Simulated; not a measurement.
# I, CAM-B3LYP: a self-consistent calculation at fixed positions

Program: an electronic-structure code (development build), plane waves with its own PAW datasets. The system is an isolated atom, molecule or cluster in a periodic box.

## Input

Lengths are in Å, energies in eV and positions fractional. Keys for the starting density, mixing and convergence are left out.

```yaml
crystal:
  lattice:
    - [8.993122, 0.0, 0.0]
    - [0.0, 9.455566, 0.0]
    - [0.0, 0.0, 8.806117]
  atoms:
    - { symbol: I, position: [0.5, 0.5, 0.5], spin: 1.0 }
kpoints:
  mp_grid: { grid: [1, 1, 1], shift: [0, 0, 0] }
magnetization:
  spin_polarized: true
scf:
  occupations: { method: fermi_dirac }
hamiltonian:
  pseudopotentials: { kind: paw }
  xc: cam_b3lyp
basis:
  ecutwfc: 420
```

## Result

- Free energy: -7535.0049 eV per cell, -7535.0049 eV per atom (its zero depends on the PAW datasets)
- Energy extrapolated to zero smearing: -7535.0049 eV per cell
- Valence electrons: 17
- k-points at the start of the run: 1
- Spin: collinear
- Total spin moment of the cell: about 1.0 μB

Electrons near each atom are the smooth valence density's integral over a sphere (radii in Å: I 1.40). The spheres may overlap, only waves up to 11 Å⁻¹ are summed, and the values aren't ionic charges. The spin moments are the program's own, from other spheres that don't overlap.

| Atom | Electrons | Spin moment, μB |
|---|---|---|
| I 1 | 14.88 | 1.00 |

Long-wave Fourier components of the smooth valence density, as its integral over the cell times exp(-iG·r), in electrons:

| h k l | d, Å | Re | Im |
|---|---|---|---|
| 0 1 0 | 9.456 | -15.9 | 0.00 |
| 1 0 0 | 8.993 | -15.9 | 0.00 |
| 0 0 1 | 8.806 | -15.8 | 0.00 |
| 1 1 0 | 6.516 | 14.9 | 0.00 |
| 1 -1 0 | 6.516 | 14.9 | 0.00 |
| 0 1 1 | 6.444 | 14.8 | 0.00 |
| 0 1 -1 | 6.444 | 14.9 | 0.00 |
| 1 0 1 | 6.292 | 14.8 | 0.00 |
| 1 0 -1 | 6.292 | 14.8 | 0.00 |
| 1 1 1 | 5.238 | -13.9 | 0.00 |
| 1 1 -1 | 5.238 | -14.0 | 0.00 |
| 1 -1 1 | 5.238 | -14.0 | 0.00 |
| 1 -1 -1 | 5.238 | -13.9 | 0.00 |
| 0 2 0 | 4.728 | 13.3 | 0.00 |

This state isn't known to be the ground state.
